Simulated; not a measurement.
# CH4, LDA: a self-consistent calculation at fixed positions

Program: an electronic-structure code (development build), plane waves with its own PAW datasets. The system is an isolated atom, molecule or cluster in a periodic box.

## Input

Lengths are in Å, energies in eV and positions fractional. Keys for the starting density, mixing and convergence are left out.

```yaml
crystal:
  lattice:
    - [11.169954, 0.0, 0.0]
    - [0.0, 11.000099, 0.0]
    - [0.0, 0.0, 11.095866]
  atoms:
    - { symbol: C, position: [0.510905257, 0.50820625, 0.513107539] }
    - { symbol: H, position: [0.524728975, 0.47330627, 0.425351006] }
    - { symbol: H, position: [0.577470274, 0.570945897, 0.532136115] }
    - { symbol: H, position: [0.518357198, 0.429054103, 0.574648994] }
    - { symbol: H, position: [0.422529726, 0.551564868, 0.530422801] }
kpoints:
  mp_grid: { grid: [1, 1, 1], shift: [0.0, 0.0, 0.0] }
magnetization:
  spin_polarized: false
scf:
  occupations: { method: fixed }
  lower_state_search: "off"
hamiltonian:
  pseudopotentials: { kind: paw }
  xc: lda
basis:
  ecutwfc: 420
```

## Result

- Free energy: -306.0575 eV per cell, -61.2115 eV per atom (its zero depends on the PAW datasets)
- Valence electrons: 8
- k-points at the start of the run: 1
- Spin: not polarised

Electrons near each atom are the smooth valence density's integral over a sphere (radii in Å: C 1.06, H 0.66). The spheres may overlap, only waves up to 11 Å⁻¹ are summed, and the values aren't ionic charges.

| Atom | Electrons |
|---|---|
| C 1 | 4.65 |
| H 2 | 0.90 |
| H 3 | 0.93 |
| H 4 | 0.83 |
| H 5 | 0.83 |

Long-wave Fourier components of the smooth valence density, as its integral over the cell times exp(-iG·r), in electrons:

| h k l | d, Å | Re | Im |
|---|---|---|---|
| 1 0 0 | 11.170 | -7.48 | 0.52 |
| 0 0 1 | 11.096 | -7.46 | 0.69 |
| 0 1 0 | 11.000 | -7.46 | 0.34 |
| 1 0 1 | 7.872 | 6.96 | -1.10 |
| 1 0 -1 | 7.872 | 7.00 | 0.15 |
| 1 1 0 | 7.838 | 6.99 | -0.74 |
| 1 -1 0 | 7.838 | 6.98 | -0.20 |
| 0 1 1 | 7.812 | 6.94 | -0.98 |
| 0 1 -1 | 7.812 | 7.00 | 0.24 |
| 1 1 1 | 6.402 | -6.49 | 1.28 |
| 1 1 -1 | 6.402 | -6.56 | 0.17 |
| 1 -1 1 | 6.402 | -6.54 | 0.69 |
| 1 -1 -1 | 6.402 | -6.52 | -0.42 |
| 2 0 0 | 5.585 | 6.12 | -0.92 |

This state isn't known to be the ground state.
